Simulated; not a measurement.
# O6B2Tl6, PBE: a self-consistent calculation at fixed positions

Program: an electronic-structure code (development build), plane waves with its own PAW datasets. The cell is a slab in vacuum. It was generated, and needn't be a real material.

## Input

Lengths are in Å, energies in eV and positions fractional. Keys for the starting density, mixing and convergence are left out.

```yaml
crystal:
  lattice:
    - [3.874443, 0.0, 0.0]
    - [0.013706, -9.492788, 0.0]
    - [0.0, 0.0, 20.35677]
  atoms:
    - { symbol: O, position: [0.246865, 0.127119, 0.027671] }
    - { symbol: O, position: [0.749984, 0.112435, 0.370987] }
    - { symbol: O, position: [0.251995, 0.236202, 0.138166] }
    - { symbol: O, position: [0.749941, 0.378583, 0.378036] }
    - { symbol: O, position: [0.26073, 0.384155, 0.03673] }
    - { symbol: O, position: [0.7593, 0.262498, 0.268709] }
    - { symbol: B, position: [0.251287, 0.249586, 0.068745] }
    - { symbol: B, position: [0.744452, 0.244369, 0.340293] }
    - { symbol: Tl, position: [0.25042, 0.960467, 0.320471] }
    - { symbol: Tl, position: [0.766134, 0.070789, 0.178632] }
    - { symbol: Tl, position: [0.257385, 0.863581, 0.058627] }
    - { symbol: Tl, position: [0.744302, 0.544647, 0.084084] }
    - { symbol: Tl, position: [0.252324, 0.425166, 0.226522] }
    - { symbol: Tl, position: [0.756699, 0.6362, 0.348205] }
kpoints:
  mp_grid: { grid: [5, 2, 1], shift: [0.5, 0.5, 0.0] }
magnetization:
  spin_polarized: false
scf:
  occupations: { method: fermi_dirac }
  lower_state_search: "off"
hamiltonian:
  pseudopotentials: { kind: paw }
  xc: pbe
basis:
  ecutwfc: 420
```

## Result

- Free energy: -72380.6458 eV per cell, -5170.0461 eV per atom (its zero depends on the PAW datasets)
- Energy extrapolated to zero smearing: -72380.6099 eV per cell
- Valence electrons: 120
- k-points at the start of the run: 5
- Spin: not polarised

Electrons near each atom are the smooth valence density's integral over a sphere (radii in Å: O 0.95, B 1.15, Tl 1.40). The spheres may overlap, only waves up to 11 Å⁻¹ are summed, and the values aren't ionic charges.

| Atom | Electrons |
|---|---|
| O 1 | 5.64 |
| O 2 | 5.70 |
| O 3 | 5.73 |
| O 4 | 5.60 |
| O 5 | 5.66 |
| O 6 | 5.68 |
| B 7 | 4.69 |
| B 8 | 4.45 |
| Tl 9 | 11.12 |
| Tl 10 | 11.13 |
| Tl 11 | 11.12 |
| Tl 12 | 11.12 |
| Tl 13 | 11.13 |
| Tl 14 | 11.12 |

Long-wave Fourier components of the smooth valence density, as its integral over the cell times exp(-iG·r), in electrons:

| h k l | d, Å | Re | Im |
|---|---|---|---|
| 0 0 1 | 20.357 | 25.0 | -82.1 |
| 0 0 2 | 10.178 | -11.1 | -7.66 |
| 0 1 0 | 9.493 | 0.29 | -19.9 |
| 0 1 1 | 8.603 | -15.8 | -5.00 |
| 0 1 -1 | 8.603 | 16.1 | -4.45 |
| 0 1 2 | 6.942 | -7.28 | 10.6 |
| 0 1 -2 | 6.942 | 4.90 | 8.31 |
| 0 0 3 | 6.786 | 28.5 | -23.7 |
| 0 1 3 | 5.520 | 8.53 | 10.5 |
| 0 1 -3 | 5.520 | -5.59 | 6.02 |
| 0 0 4 | 5.089 | -13.3 | -31.7 |
| 0 2 0 | 4.746 | 13.0 | -0.44 |
| 0 2 1 | 4.622 | 1.01 | -5.77 |
| 0 2 -1 | 4.622 | 4.09 | 15.1 |

This state isn't known to be the ground state.
